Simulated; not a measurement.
# Rh2Pd4, a composed functional: a self-consistent calculation at fixed positions

Program: an electronic-structure code (development build), plane waves with its own PAW datasets. The cell is a known structure type with other elements put in, at an estimated volume. It was generated, and needn't be a real material.

## Input

Lengths are in Å, energies in eV and positions fractional. Keys for the starting density, mixing and convergence are left out.

```yaml
crystal:
  lattice:
    - [5.08462322, 0.0, 0.0]
    - [0.0, 5.08462322, 0.0]
    - [0.0, 0.0, 3.56491368]
  atoms:
    - { symbol: Rh, position: [0.0, 0.0, 0.0] }
    - { symbol: Rh, position: [0.5, 0.5, 0.5] }
    - { symbol: Pd, position: [0.3077, 0.3077, 0.0] }
    - { symbol: Pd, position: [0.1923, 0.8077, 0.5] }
    - { symbol: Pd, position: [0.6923, 0.6923, 0.0] }
    - { symbol: Pd, position: [0.8077, 0.1923, 0.5] }
kpoints:
  mp_grid: { grid: [4, 4, 5], shift: [0.0, 0.0, 0.5] }
magnetization:
  spin_polarized: false
scf:
  occupations: { method: fermi_dirac }
  lower_state_search: "off"
hamiltonian:
  pseudopotentials: { kind: paw }
  xc: { exchange: r2scan, correlation: pbe }
basis:
  ecutwfc: 500
```

## Result

- Free energy: -40759.7778 eV per cell, -6793.2963 eV per atom (its zero depends on the PAW datasets)
- Energy extrapolated to zero smearing: -40759.6482 eV per cell
- Valence electrons: 106
- k-points at the start of the run: 18
- Spin: not polarised

Electrons near each atom are the smooth valence density's integral over a sphere (radii in Å: Rh 1.40, Pd 1.40). The spheres may overlap, only waves up to 11 Å⁻¹ are summed, and the values aren't ionic charges.

| Atom | Electrons |
|---|---|
| Rh 1 | 17.58 |
| Rh 2 | 17.58 |
| Pd 3 | 17.91 |
| Pd 4 | 17.91 |
| Pd 5 | 17.91 |
| Pd 6 | 17.91 |

Long-wave Fourier components of the smooth valence density, as its integral over the cell times exp(-iG·r), in electrons:

| h k l | d, Å | Re | Im |
|---|---|---|---|
| 1 1 0 | 3.595 | 30.9 | 0.00 |
| 1 -1 0 | 3.595 | 30.9 | 0.00 |
| 0 1 1 | 2.919 | 4.75 | 0.00 |
| 0 1 -1 | 2.919 | 4.75 | 0.00 |
| 1 0 1 | 2.919 | 4.75 | 0.00 |
| 1 0 -1 | 2.919 | 4.75 | 0.00 |
| 0 2 0 | 2.542 | -11.6 | 0.00 |
| 2 0 0 | 2.542 | -11.6 | 0.00 |
| 1 1 1 | 2.531 | -34.9 | 0.00 |
| 1 1 -1 | 2.531 | -34.9 | 0.00 |
| 1 -1 1 | 2.531 | 34.9 | 0.00 |
| 1 -1 -1 | 2.531 | 34.9 | 0.00 |
| 1 2 0 | 2.274 | 22.0 | 0.00 |
| 1 -2 0 | 2.274 | -22.0 | 0.00 |

This state isn't known to be the ground state.
